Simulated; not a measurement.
# F5HRb2KCr, a composed functional: a self-consistent calculation at fixed positions

Program: an electronic-structure code (development build), plane waves with its own PAW datasets. The cell is a crystal's, with a point defect. It was generated, and needn't be a real material.

## Input

Lengths are in Å, energies in eV and positions fractional. Keys for the starting density, mixing and convergence are left out.

```yaml
crystal:
  lattice:
    - [-0.01651, 4.279688, 4.228652]
    - [4.252631, 0.011745, 4.200397]
    - [4.266337, 4.26514, -0.001962]
  atoms:
    - { symbol: F, position: [0.793402, 0.224914, 0.229675] }
    - { symbol: H, position: [0.22186, 0.787211, 0.236315] }
    - { symbol: F, position: [0.206596, 0.766066, 0.787209] }
    - { symbol: F, position: [0.786575, 0.218644, 0.769023] }
    - { symbol: F, position: [0.199458, 0.226589, 0.783171] }
    - { symbol: F, position: [0.765559, 0.790251, 0.226109] }
    - { symbol: Rb, position: [0.249563, 0.259402, 0.247561] }
    - { symbol: Rb, position: [0.769379, 0.74698, 0.73155] }
    - { symbol: K, position: [0.490205, 0.523416, 0.475067] }
    - { symbol: Cr, position: [0.97519, 0.998052, 0.010732] }
kpoints:
  mp_grid: { grid: [4, 4, 4], shift: [0.0, 0.0, 0.0] }
magnetization:
  spin_polarized: false
scf:
  occupations: { method: gaussian, width: 0.0423 }
  lower_state_search: "off"
hamiltonian:
  pseudopotentials: { kind: paw }
  xc: { exchange: { slater: 0.69, rpw86: 0.31 }, correlation: lyp }
basis:
  ecutwfc: 420
```

## Result

- Free energy: -15195.0462 eV per cell, -1519.5046 eV per atom (its zero depends on the PAW datasets)
- Energy extrapolated to zero smearing: -15195.0188 eV per cell
- Valence electrons: 77
- k-points at the start of the run: 36
- Spin: not polarised

Electrons near each atom are the smooth valence density's integral over a sphere (radii in Å: F 0.96, H 0.66, Rb 1.40, K 1.40, Cr 1.40). The spheres may overlap, only waves up to 11 Å⁻¹ are summed, and the values aren't ionic charges.

| Atom | Electrons |
|---|---|
| F 1 | 6.69 |
| H 2 | 0.63 |
| F 3 | 6.68 |
| F 4 | 6.71 |
| F 5 | 6.69 |
| F 6 | 6.75 |
| Rb 7 | 7.44 |
| Rb 8 | 7.44 |
| K 9 | 8.04 |
| Cr 10 | 14.64 |

Long-wave Fourier components of the smooth valence density, as its integral over the cell times exp(-iG·r), in electrons:

| h k l | d, Å | Re | Im |
|---|---|---|---|
| 1 0 0 | 4.930 | 13.1 | 6.87 |
| 0 0 1 | 4.907 | 9.53 | 3.39 |
| 1 1 1 | 4.904 | 9.36 | 6.07 |
| 0 1 0 | 4.886 | 9.92 | -4.32 |
| 0 1 1 | 4.268 | 13.6 | -1.46 |
| 1 0 1 | 4.266 | 23.8 | 4.47 |
| 1 1 0 | 4.215 | 13.8 | 1.65 |
| 1 -1 0 | 3.018 | 17.5 | 6.04 |
| 1 1 2 | 3.016 | 16.7 | 4.03 |
| 1 0 -1 | 3.010 | 8.61 | -1.93 |
| 2 1 1 | 3.008 | 17.3 | 2.59 |
| 0 1 -1 | 2.989 | 17.0 | -1.75 |
| 1 2 1 | 2.988 | 7.93 | 0.69 |
| 1 -1 -1 | 2.578 | 0.89 | 5.96 |

This state isn't known to be the ground state.
